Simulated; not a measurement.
# Au2Sr2Sb2, a composed functional: a self-consistent calculation at fixed positions

Program: an electronic-structure code (development build), plane waves with its own PAW datasets. The cell is disordered. It was generated, and needn't be a real material.

## Input

Lengths are in Å, energies in eV and positions fractional. Keys for the starting density, mixing and convergence are left out.

```yaml
crystal:
  lattice:
    - [5.696417, 0.896248, 0.251483]
    - [-1.109025, 6.202359, 0.942662]
    - [0.482002, -0.015133, 5.187658]
  atoms:
    - { symbol: Au, position: [0.796192, 0.519134, 0.684802] }
    - { symbol: Au, position: [0.146157, 0.583798, 0.006587] }
    - { symbol: Sr, position: [0.318184, 0.054001, 0.004487] }
    - { symbol: Sr, position: [0.755052, 0.245545, 0.236509] }
    - { symbol: Sb, position: [0.415892, 0.736021, 0.511594] }
    - { symbol: Sb, position: [0.010916, 0.978979, 0.60771] }
kpoints:
  mp_grid: { grid: [3, 3, 4], shift: [0.5, 0.0, 0.0] }
magnetization:
  spin_polarized: false
scf:
  occupations: { method: fermi_dirac, width: 0.0943 }
  lower_state_search: "off"
hamiltonian:
  pseudopotentials: { kind: paw }
  xc: { exchange: pbe, correlation: vwn5 }
basis:
  ecutwfc: 420
```

## Result

- Free energy: -46749.4574 eV per cell, -7791.5762 eV per atom (its zero depends on the PAW datasets)
- Energy extrapolated to zero smearing: -46749.4018 eV per cell
- Valence electrons: 88
- k-points at the start of the run: 19
- Spin: not polarised

Electrons near each atom are the smooth valence density's integral over a sphere (radii in Å: Au 1.40, Sr 1.40, Sb 1.40). The spheres may overlap, only waves up to 11 Å⁻¹ are summed, and the values aren't ionic charges.

| Atom | Electrons |
|---|---|
| Au 1 | 17.82 |
| Au 2 | 17.82 |
| Sr 3 | 8.13 |
| Sr 4 | 8.11 |
| Sb 5 | 13.11 |
| Sb 6 | 13.24 |

Long-wave Fourier components of the smooth valence density, as the integral over the cell of the density times exp(-iG·r), in electrons:

| h k l | d, Å | Re | Im |
|---|---|---|---|
| 0 1 0 | 6.315 | -11.9 | 14.7 |
| 1 0 0 | 5.717 | 13.7 | -3.89 |
| 0 0 1 | 5.118 | -4.34 | 15.1 |
| 1 -1 0 | 4.307 | -17.0 | -6.93 |
| 0 1 1 | 4.260 | -18.1 | -14.6 |
| 1 1 0 | 4.172 | 11.8 | -12.0 |
| 1 0 1 | 4.103 | -0.93 | -6.66 |
| 0 1 -1 | 3.743 | 0.14 | -1.49 |
| 1 1 1 | 3.578 | -4.68 | 18.7 |
| 1 0 -1 | 3.577 | 11.3 | -23.6 |
| 1 -1 1 | 3.318 | -2.50 | 6.86 |
| 1 -1 -1 | 3.273 | -27.3 | -11.7 |
| 0 2 0 | 3.157 | 17.0 | -15.9 |
| 1 1 -1 | 2.973 | -24.8 | 21.9 |

This state isn't known to be the ground state.
